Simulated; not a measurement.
# Rh12Pa4, PBE: a self-consistent calculation at fixed positions

Program: an electronic-structure code (development build), plane waves with its own PAW datasets. The cell is strained, with displaced atoms. It was generated, and needn't be a real material.

## Input

Lengths are in Å, energies in eV and positions fractional. Keys for the starting density, mixing and convergence are left out.

```yaml
crystal:
  lattice:
    - [8.011506, -0.170456, 0.103948]
    - [-0.170456, 8.163425, -0.112931]
    - [0.051974, -0.056465, 4.001534]
  atoms:
    - { symbol: Rh, position: [0.001449, 0.242597, 0.493216] }
    - { symbol: Rh, position: [0.002355, 0.75342, 0.500385] }
    - { symbol: Rh, position: [0.49367, 0.241641, 0.498137] }
    - { symbol: Rh, position: [0.501847, 0.74937, 0.497252] }
    - { symbol: Rh, position: [0.258732, 0.994534, 0.511998] }
    - { symbol: Rh, position: [0.244297, 0.500447, 0.500807] }
    - { symbol: Rh, position: [0.738666, 0.997022, 0.485065] }
    - { symbol: Rh, position: [0.760585, 0.502133, 0.49614] }
    - { symbol: Rh, position: [0.250343, 0.251464, 0.991654] }
    - { symbol: Rh, position: [0.252544, 0.747524, 0.994895] }
    - { symbol: Rh, position: [0.746299, 0.249526, 0.996709] }
    - { symbol: Rh, position: [0.746831, 0.750633, 0.004929] }
    - { symbol: Pa, position: [0.000219, 0.999273, 0.99432] }
    - { symbol: Pa, position: [0.999238, 0.504066, 0.987796] }
    - { symbol: Pa, position: [0.501531, 0.002792, 0.012542] }
    - { symbol: Pa, position: [0.505111, 0.498356, 0.998908] }
kpoints:
  mp_grid: { grid: [3, 3, 5], shift: [0.5, 0.0, 0.0] }
magnetization:
  spin_polarized: false
scf:
  occupations: { method: fermi_dirac }
  lower_state_search: "off"
hamiltonian:
  pseudopotentials: { kind: paw }
  xc: pbe
basis:
  ecutwfc: 420
```

## Result

- Free energy: -131439.7114 eV per cell, -8214.9820 eV per atom (its zero depends on the PAW datasets)
- Energy extrapolated to zero smearing: -131439.4953 eV per cell
- Valence electrons: 256
- k-points at the start of the run: 23
- Spin: not polarised

Electrons near each atom are the smooth valence density's integral over a sphere (radii in Å: Rh 1.40, Pa 1.40). The spheres may overlap, only waves up to 11 Å⁻¹ are summed, and the values aren't ionic charges.

| Atom | Electrons |
|---|---|
| Rh 1 | 16.40 |
| Rh 2 | 16.44 |
| Rh 3 | 16.46 |
| Rh 4 | 16.43 |
| Rh 5 | 16.47 |
| Rh 6 | 16.43 |
| Rh 7 | 16.48 |
| Rh 8 | 16.45 |
| Rh 9 | 16.42 |
| Rh 10 | 16.43 |
| Rh 11 | 16.42 |
| Rh 12 | 16.46 |
| Pa 13 | 9.95 |
| Pa 14 | 9.99 |
| Pa 15 | 10.06 |
| Pa 16 | 9.94 |

Long-wave Fourier components of the smooth valence density, as its integral over the cell times exp(-iG·r), in electrons:

| h k l | d, Å | Re | Im |
|---|---|---|---|
| 0 1 0 | 8.156 | 1.57 | 1.16 |
| 1 0 0 | 8.004 | -1.33 | -0.37 |
| 1 -1 0 | 5.835 | -2.53 | -0.18 |
| 1 1 0 | 5.597 | -3.70 | 0.51 |
| 0 2 0 | 4.078 | -23.3 | -1.75 |
| 2 0 0 | 4.002 | -23.1 | -0.73 |
| 0 0 1 | 3.999 | -23.4 | -0.14 |
| 1 -2 0 | 3.696 | 0.03 | 0.40 |
| 2 -1 0 | 3.654 | 0.83 | -0.17 |
| 0 1 -1 | 3.630 | -1.92 | -0.01 |
| 1 0 1 | 3.614 | 3.11 | 2.03 |
| 1 2 0 | 3.574 | 0.84 | 1.39 |
| 0 1 1 | 3.553 | -1.17 | -1.67 |
| 1 0 -1 | 3.542 | -4.03 | -0.05 |

This state isn't known to be the ground state.
